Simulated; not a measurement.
# Ba2Ir2In8, r2SCAN: a self-consistent calculation at fixed positions

Program: an electronic-structure code (development build), plane waves with its own PAW datasets. The cell is strained, with displaced atoms. It was generated, and needn't be a real material.

## Input

Lengths are in Å, energies in eV and positions fractional. Keys for the starting density, mixing and convergence are left out.

```yaml
crystal:
  lattice:
    - [8.85901, 0.020338, -0.004672]
    - [0.010345, 4.548981, 0.006104]
    - [-0.004274, 0.010979, 8.101613]
  atoms:
    - { symbol: Ba, position: [0.250116, 0.001751, 0.600948] }
    - { symbol: Ba, position: [0.759175, 0.99415, 0.37952] }
    - { symbol: Ir, position: [0.232368, 0.995035, 0.190278] }
    - { symbol: Ir, position: [0.749565, 0.016673, 0.815664] }
    - { symbol: In, position: [0.061613, 0.490437, 0.309562] }
    - { symbol: In, position: [0.447191, 0.50224, 0.27805] }
    - { symbol: In, position: [0.584787, 0.511374, 0.707902] }
    - { symbol: In, position: [0.927979, 0.491413, 0.7038] }
    - { symbol: In, position: [0.247766, 0.47846, 0.947675] }
    - { symbol: In, position: [0.746449, 0.497291, 0.041081] }
    - { symbol: In, position: [0.977508, 0.971897, 0.995072] }
    - { symbol: In, position: [0.511436, 0.032637, 0.00418] }
kpoints:
  mp_grid: { grid: [2, 4, 3], shift: [0.0, 0.0, 0.5] }
magnetization:
  spin_polarized: false
scf:
  occupations: { method: methfessel_paxton, width: 0.0317 }
  lower_state_search: "off"
hamiltonian:
  pseudopotentials: { kind: paw }
  xc: r2scan
basis:
  ecutwfc: 500
```

## Result

- Free energy: -80725.6313 eV per cell, -6727.1359 eV per atom (its zero depends on the PAW datasets)
- Energy extrapolated to zero smearing: -80725.6311 eV per cell
- Valence electrons: 158
- k-points at the start of the run: 14
- Spin: not polarised

Electrons near each atom are the smooth valence density's integral over a sphere (radii in Å: Ba 1.40, Ir 1.40, In 1.40). The spheres may overlap, only waves up to 11 Å⁻¹ are summed, and the values aren't ionic charges.

| Atom | Electrons |
|---|---|
| Ba 1 | 7.36 |
| Ba 2 | 7.38 |
| Ir 3 | 15.80 |
| Ir 4 | 16.04 |
| In 5 | 11.41 |
| In 6 | 11.39 |
| In 7 | 11.45 |
| In 8 | 11.44 |
| In 9 | 11.40 |
| In 10 | 11.52 |
| In 11 | 11.58 |
| In 12 | 11.51 |

Long-wave Fourier components of the smooth valence density, as its integral over the cell times exp(-iG·r), in electrons:

| h k l | d, Å | Re | Im |
|---|---|---|---|
| 1 0 0 | 8.859 | 2.26 | 5.55 |
| 0 0 1 | 8.102 | 32.9 | -0.09 |
| 1 0 -1 | 5.982 | 27.0 | 3.02 |
| 1 0 1 | 5.975 | -31.4 | 2.95 |
| 0 1 0 | 4.549 | -1.62 | -2.90 |
| 2 0 0 | 4.429 | -12.5 | -3.41 |
| 1 1 0 | 4.054 | 1.57 | 1.49 |
| 0 0 2 | 4.051 | -13.5 | 1.85 |
| 1 -1 0 | 4.039 | 1.60 | -2.28 |
| 0 1 1 | 3.971 | 13.8 | -3.24 |
| 0 1 -1 | 3.962 | 10.9 | -0.60 |
| 2 0 -1 | 3.888 | -6.15 | 4.29 |
| 2 0 1 | 3.885 | -9.75 | -3.19 |
| 1 0 -2 | 3.685 | 8.95 | -2.64 |

This state isn't known to be the ground state.
